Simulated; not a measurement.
# Rh4S8, PBEsol with spin-orbit coupling: a self-consistent calculation at fixed positions

Program: an electronic-structure code (development build), plane waves with its own PAW datasets. The cell matches entry 5910087 of the Crystallography Open Database, at 1.012 times its volume per atom.

## Input

Lengths are in Å, energies in eV and positions fractional. Keys for the starting density, mixing and convergence are left out.

```yaml
crystal:
  lattice:
    - [5.591976, 0.0, 0.0]
    - [0.0, 5.591976, 0.0]
    - [0.0, 0.0, 5.591976]
  atoms:
    - { symbol: Rh, position: [0.0, 0.0, 0.0] }
    - { symbol: Rh, position: [0.5, 0.0, 0.5] }
    - { symbol: Rh, position: [0.5, 0.5, 0.0] }
    - { symbol: Rh, position: [0.0, 0.5, 0.5] }
    - { symbol: S, position: [0.384, 0.384, 0.384] }
    - { symbol: S, position: [0.116, 0.616, 0.884] }
    - { symbol: S, position: [0.884, 0.116, 0.616] }
    - { symbol: S, position: [0.616, 0.884, 0.116] }
    - { symbol: S, position: [0.616, 0.616, 0.616] }
    - { symbol: S, position: [0.884, 0.384, 0.116] }
    - { symbol: S, position: [0.116, 0.884, 0.384] }
    - { symbol: S, position: [0.384, 0.116, 0.884] }
kpoints:
  mp_grid: { grid: [3, 3, 3], shift: [0.5, 0.5, 0.5] }
magnetization:
  noncollinear: true
  spin_orbit: true
scf:
  occupations: { method: fermi_dirac, width: 0.0133 }
hamiltonian:
  pseudopotentials: { kind: paw_fr }
  xc: pbesol
basis:
  ecutwfc: 420
```

## Result

- Free energy: -32447.3082 eV per cell, -2703.9423 eV per atom (its zero depends on the PAW datasets)
- Energy extrapolated to zero smearing: -32447.3051 eV per cell
- Valence electrons: 116
- k-points at the start of the run: 4
- Spin: spinor wavefunctions, with every site's spin moment under 0.01 μB

Electrons near each atom are the smooth valence density's integral over a sphere (radii in Å: Rh 1.40, S 1.32). The spheres may overlap, only waves up to 11 Å⁻¹ are summed, and the values aren't ionic charges.

| Atom | Electrons |
|---|---|
| Rh 1 | 16.75 |
| Rh 2 | 16.75 |
| Rh 3 | 16.75 |
| Rh 4 | 16.75 |
| S 5 | 5.58 |
| S 6 | 5.58 |
| S 7 | 5.58 |
| S 8 | 5.58 |
| S 9 | 5.58 |
| S 10 | 5.58 |
| S 11 | 5.58 |
| S 12 | 5.58 |

Long-wave Fourier components of the smooth valence density, as its integral over the cell times exp(-iG·r), in electrons:

| h k l | d, Å | Re | Im |
|---|---|---|---|
| 1 1 1 | 3.228 | 35.8 | 0.00 |
| 1 1 -1 | 3.228 | 35.8 | 0.00 |
| 1 -1 1 | 3.228 | 35.8 | 0.00 |
| 1 -1 -1 | 3.228 | 35.8 | 0.00 |
| 0 0 2 | 2.796 | 42.1 | 0.00 |
| 0 2 0 | 2.796 | 42.1 | 0.00 |
| 2 0 0 | 2.796 | 42.1 | 0.00 |
| 0 2 1 | 2.501 | 9.16 | 0.00 |
| 0 2 -1 | 2.501 | -9.16 | 0.00 |
| 1 0 2 | 2.501 | 9.16 | 0.00 |
| 1 0 -2 | 2.501 | -9.16 | 0.00 |
| 2 1 0 | 2.501 | 9.16 | 0.00 |
| 2 -1 0 | 2.501 | -9.16 | 0.00 |
| 1 1 2 | 2.283 | -5.32 | 0.00 |

This state isn't known to be the ground state.
